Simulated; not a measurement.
# O6Na4K2Si2, a composed functional: a self-consistent calculation at fixed positions

Program: an electronic-structure code (development build), plane waves with its own PAW datasets. The cell is a known structure type with other elements put in, at an estimated volume. It was generated, and needn't be a real material.

## Input

Lengths are in Å, energies in eV and positions fractional. Keys for the starting density, mixing and convergence are left out.

```yaml
crystal:
  lattice:
    - [6.279203, 0.0, 0.0]
    - [0.0, 5.824821, 0.0]
    - [0.0, 0.0, 5.789469]
  atoms:
    - { symbol: O, position: [0.25, 0.75, 0.0428] }
    - { symbol: O, position: [0.75, 0.25, 0.9572] }
    - { symbol: Na, position: [0.48, 0.75, 0.371] }
    - { symbol: Na, position: [0.02, 0.75, 0.371] }
    - { symbol: Na, position: [0.98, 0.25, 0.629] }
    - { symbol: Na, position: [0.52, 0.25, 0.629] }
    - { symbol: O, position: [0.25, 0.9623, 0.652] }
    - { symbol: O, position: [0.25, 0.5377, 0.652] }
    - { symbol: O, position: [0.75, 0.0377, 0.348] }
    - { symbol: O, position: [0.75, 0.4623, 0.348] }
    - { symbol: K, position: [0.75, 0.75, 0.9177] }
    - { symbol: K, position: [0.25, 0.25, 0.0823] }
    - { symbol: Si, position: [0.25, 0.75, 0.7948] }
    - { symbol: Si, position: [0.75, 0.25, 0.2052] }
kpoints:
  mp_grid: { grid: [3, 3, 3], shift: [0.5, 0.5, 0.0] }
magnetization:
  spin_polarized: false
scf:
  occupations: { method: gaussian, width: 0.0883 }
  lower_state_search: "off"
hamiltonian:
  pseudopotentials: { kind: paw }
  xc: { exchange: { pbe: 0.42, rpbe: 0.58 }, correlation: pbe }
basis:
  ecutwfc: 420
```

## Result

- Free energy: -13724.0160 eV per cell, -980.2869 eV per atom (its zero depends on the PAW datasets)
- Energy extrapolated to zero smearing: -13724.0130 eV per cell
- Valence electrons: 98
- k-points at the start of the run: 8
- Spin: not polarised

Electrons near each atom are the smooth valence density's integral over a sphere (radii in Å: O 0.95, Na 1.40, K 1.40, Si 1.40). The spheres may overlap, only waves up to 11 Å⁻¹ are summed, and the values aren't ionic charges.

| Atom | Electrons |
|---|---|
| O 1 | 5.94 |
| O 2 | 5.94 |
| Na 3 | 8.40 |
| Na 4 | 8.40 |
| Na 5 | 8.40 |
| Na 6 | 8.40 |
| O 7 | 5.90 |
| O 8 | 5.90 |
| O 9 | 5.90 |
| O 10 | 5.90 |
| K 11 | 7.88 |
| K 12 | 7.88 |
| Si 13 | 8.76 |
| Si 14 | 8.76 |

Long-wave Fourier components of the smooth valence density, as its integral over the cell times exp(-iG·r), in electrons:

| h k l | d, Å | Re | Im |
|---|---|---|---|
| 0 0 1 | 5.790 | -10.0 | 0.00 |
| 1 1 0 | 4.270 | 10.6 | 0.00 |
| 1 -1 0 | 4.270 | -10.6 | 0.00 |
| 1 0 1 | 4.256 | 9.37 | 0.00 |
| 1 0 -1 | 4.256 | -9.37 | 0.00 |
| 0 1 1 | 4.106 | 10.4 | 0.00 |
| 0 1 -1 | 4.106 | -10.4 | 0.00 |
| 1 1 1 | 3.437 | -4.60 | 0.00 |
| 1 1 -1 | 3.437 | -4.60 | 0.00 |
| 1 -1 1 | 3.437 | 4.60 | 0.00 |
| 1 -1 -1 | 3.437 | 4.60 | 0.00 |
| 2 0 0 | 3.140 | -14.6 | 0.00 |
| 0 2 0 | 2.912 | -30.9 | 0.00 |
| 0 0 2 | 2.895 | 4.00 | 0.00 |

This state isn't known to be the ground state.
